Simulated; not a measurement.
# B5C5, PBE: a self-consistent calculation at fixed positions

Program: an electronic-structure code (development build), plane waves with its own PAW datasets. The cell is a slab in vacuum. It was generated, and needn't be a real material.

## Input

Lengths are in Å, energies in eV and positions fractional. Keys for the starting density, mixing and convergence are left out.

```yaml
crystal:
  lattice:
    - [2.546629, 0.0, 0.0]
    - [1.275129, 2.184512, 0.0]
    - [0.0, 0.0, 25.86798086]
  atoms:
    - { symbol: B, position: [0.854495, 0.680242, 0.35281398] }
    - { symbol: B, position: [0.547798, 0.342337, 0.43086572] }
    - { symbol: B, position: [0.210602, 0.953107, 0.50774927] }
    - { symbol: B, position: [0.951152, 0.543394, 0.589917] }
    - { symbol: B, position: [0.641962, 0.146781, 0.67140845] }
    - { symbol: C, position: [0.14595, 0.086681, 0.32859155] }
    - { symbol: C, position: [0.87764, 0.752852, 0.4077407] }
    - { symbol: C, position: [0.579174, 0.247903, 0.49374859] }
    - { symbol: C, position: [0.316969, 0.895901, 0.57499961] }
    - { symbol: C, position: [0.01783, 0.473314, 0.6553081] }
kpoints:
  mp_grid: { grid: [8, 8, 1], shift: [0.0, 0.0, 0.0] }
magnetization:
  spin_polarized: false
scf:
  occupations: { method: gaussian, width: 0.0108 }
  lower_state_search: "off"
hamiltonian:
  pseudopotentials: { kind: paw }
  xc: pbe
efield:
  axis: 3
  dipole_correction: true
  amplitude: -0.244
basis:
  ecutwfc: 420
```

## Result

- Free energy: -2024.8836 eV per cell, -202.4884 eV per atom (its zero depends on the PAW datasets)
- Energy extrapolated to zero smearing: -2024.8832 eV per cell
- Valence electrons: 35
- k-points at the start of the run: 34
- Spin: not polarised

Electrons near each atom are the smooth valence density's integral over a sphere (radii in Å: B 1.15, C 1.06). The spheres may overlap, only waves up to 11 Å⁻¹ are summed, and the values aren't ionic charges.

| Atom | Electrons |
|---|---|
| B 1 | 4.39 |
| B 2 | 4.10 |
| B 3 | 4.30 |
| B 4 | 4.34 |
| B 5 | 3.90 |
| C 6 | 3.99 |
| C 7 | 4.64 |
| C 8 | 4.63 |
| C 9 | 4.51 |
| C 10 | 4.57 |

Long-wave Fourier components of the smooth valence density, as its integral over the cell times exp(-iG·r), in electrons:

| h k l | d, Å | Re | Im |
|---|---|---|---|
| 0 0 1 | 25.868 | -26.3 | 0.00 |
| 0 0 2 | 12.934 | 7.72 | 0.00 |
| 0 0 3 | 8.623 | 5.87 | -0.02 |
| 0 0 4 | 6.467 | -6.70 | 0.03 |
| 0 0 5 | 5.174 | -0.23 | 0.03 |
| 0 0 6 | 4.311 | 4.79 | -0.21 |
| 0 0 7 | 3.695 | -2.62 | 0.41 |
| 0 0 8 | 3.233 | -2.09 | -0.36 |
| 0 0 9 | 2.874 | 2.98 | -0.21 |
| 0 0 10 | 2.587 | 1.41 | 1.16 |
| 0 0 11 | 2.352 | -7.02 | -1.91 |
| 1 1 0 | 2.201 | -1.93 | 0.23 |
| 1 0 0 | 2.199 | 1.87 | 0.01 |
| 1 1 1 | 2.193 | 0.92 | -1.15 |

This state isn't known to be the ground state.
